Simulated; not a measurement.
# CeGa2, PBE: a self-consistent calculation at fixed positions

Program: an electronic-structure code (development build), plane waves with its own PAW datasets. The cell is a known structure type with other elements put in, at an estimated volume. It was generated, and needn't be a real material.

## Input

Lengths are in Å, energies in eV and positions fractional. Keys for the starting density, mixing and convergence are left out.

```yaml
crystal:
  lattice:
    - [4.241925, 0.0, 0.0]
    - [-2.120962, 3.673618, 0.0]
    - [0.0, 0.0, 4.356016]
  atoms:
    - { symbol: Ce, position: [0.0, 0.0, 0.0] }
    - { symbol: Ga, position: [0.6667, 0.3333, 0.5] }
    - { symbol: Ga, position: [0.3334, 0.6667, 0.5] }
kpoints:
  mp_grid: { grid: [5, 5, 4], shift: [0.0, 0.0, 0.5] }
magnetization:
  spin_polarized: false
scf:
  occupations: { method: methfessel_paxton, width: 0.0389 }
  lower_state_search: "off"
hamiltonian:
  pseudopotentials: { kind: paw }
  xc: pbe
basis:
  ecutwfc: 420
```

## Result

- Free energy: -14143.3495 eV per cell, -4714.4498 eV per atom (its zero depends on the PAW datasets)
- Energy extrapolated to zero smearing: -14143.3497 eV per cell
- Valence electrons: 38
- k-points at the start of the run: 18
- Spin: not polarised

Electrons near each atom are the smooth valence density's integral over a sphere (radii in Å: Ce 1.40, Ga 1.40). The spheres may overlap, only waves up to 11 Å⁻¹ are summed, and the values aren't ionic charges.

| Atom | Electrons |
|---|---|
| Ce 1 | 9.23 |
| Ga 2 | 12.24 |
| Ga 3 | 12.24 |

Long-wave Fourier components of the smooth valence density, as its integral over the cell times exp(-iG·r), in electrons:

| h k l | d, Å | Re | Im |
|---|---|---|---|
| 0 0 1 | 4.356 | -14.1 | 0.00 |
| 0 1 0 | 3.674 | -4.03 | 0.00 |
| 1 -1 0 | 3.674 | -4.04 | 0.00 |
| 1 0 0 | 3.674 | -4.04 | 0.00 |
| 0 1 1 | 2.808 | 12.7 | 0.00 |
| 0 1 -1 | 2.808 | 12.7 | 0.00 |
| 1 -1 1 | 2.808 | 12.7 | 0.00 |
| 1 -1 -1 | 2.808 | 12.7 | 0.00 |
| 1 0 1 | 2.808 | 12.7 | 0.00 |
| 1 0 -1 | 2.808 | 12.7 | 0.00 |
| 0 0 2 | 2.178 | 16.8 | 0.00 |
| 1 1 0 | 2.121 | 16.4 | 0.00 |
| 1 -2 0 | 2.121 | 16.4 | 0.00 |
| 2 -1 0 | 2.121 | 16.4 | -0.01 |

This state isn't known to be the ground state.
